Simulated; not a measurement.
# Ni2O4Cl2Sb2, r2SCAN +U: a self-consistent calculation at fixed positions

Program: an electronic-structure code (development build), plane waves with its own PAW datasets. The cell is a known structure type with other elements put in, at an estimated volume. It was generated, and needn't be a real material.

## Input

Lengths are in Å, energies in eV and positions fractional. Keys for the starting density, mixing and convergence are left out.

```yaml
crystal:
  lattice:
    - [5.33159322, 0.0, 0.0]
    - [2.66579611, -5.83066067, 0.0]
    - [0.0, 0.0, -5.02622717]
  atoms:
    - { symbol: Ni, position: [0.8711, 0.2578, 0.75] }
    - { symbol: Ni, position: [0.1289, 0.7422, 0.25] }
    - { symbol: O, position: [0.2839, 0.0, 0.0] }
    - { symbol: O, position: [0.7161, 0.0, 0.5] }
    - { symbol: O, position: [0.7161, 0.0, 0.0] }
    - { symbol: O, position: [0.2839, 0.0, 0.5] }
    - { symbol: Cl, position: [0.2468, 0.5064, 0.75] }
    - { symbol: Cl, position: [0.7532, 0.4936, 0.25] }
    - { symbol: Sb, position: [0.5694, 0.8612, 0.75] }
    - { symbol: Sb, position: [0.4306, 0.1388, 0.25] }
kpoints:
  mp_grid: { grid: [4, 3, 4], shift: [0.0, 0.5, 0.0] }
magnetization:
  spin_polarized: false
scf:
  occupations: { method: fermi_dirac, width: 0.0152 }
  lower_state_search: "off"
hamiltonian:
  pseudopotentials: { kind: paw }
  xc: r2scan
  hubbard:
    projectors: all-electron-ortho-atomic
    sites: [{ species: Ni, l: d, u: 4.56, j: 0.87 }]
basis:
  ecutwfc: 500
```

## Result

- Free energy: -29119.4598 eV per cell, -2911.9460 eV per atom (its zero depends on the PAW datasets)
- Energy extrapolated to zero smearing: -29119.4543 eV per cell
- Valence electrons: 104
- k-points at the start of the run: 21
- Spin: not polarised

Electrons near each atom are the smooth valence density's integral over a sphere (radii in Å: Ni 1.38, O 0.95, Cl 1.28, Sb 1.40). The spheres may overlap, only waves up to 11 Å⁻¹ are summed, and the values aren't ionic charges.

| Atom | Electrons |
|---|---|
| Ni 1 | 16.78 |
| Ni 2 | 16.78 |
| O 3 | 5.90 |
| O 4 | 5.90 |
| O 5 | 5.90 |
| O 6 | 5.90 |
| Cl 7 | 6.15 |
| Cl 8 | 6.15 |
| Sb 9 | 14.20 |
| Sb 10 | 14.20 |

Eigenvalues of the Hubbard occupation matrices (for one spin):

- Ni 1 3d: 0.59 0.84 0.99 0.99 0.99
- Ni 2 3d: 0.59 0.84 0.99 0.99 0.99

Long-wave Fourier components of the smooth valence density, as its integral over the cell times exp(-iG·r), in electrons:

| h k l | d, Å | Re | Im |
|---|---|---|---|
| 0 1 0 | 5.831 | 25.1 | 0.00 |
| 1 0 0 | 4.849 | -3.52 | 0.00 |
| 1 1 0 | 4.849 | -3.52 | 0.00 |
| 0 1 1 | 3.807 | 13.5 | 0.00 |
| 0 1 -1 | 3.807 | -13.5 | 0.00 |
| 1 0 1 | 3.490 | -20.8 | 0.00 |
| 1 0 -1 | 3.490 | 20.8 | 0.00 |
| 1 1 1 | 3.490 | 20.8 | 0.00 |
| 1 1 -1 | 3.490 | -20.8 | 0.00 |
| 1 2 0 | 3.141 | -29.9 | 0.00 |
| 1 -1 0 | 3.141 | -29.9 | 0.00 |
| 0 2 0 | 2.915 | -5.35 | 0.00 |
| 2 1 0 | 2.666 | 32.4 | 0.00 |
| 1 2 1 | 2.664 | 37.9 | 0.00 |

This state isn't known to be the ground state.
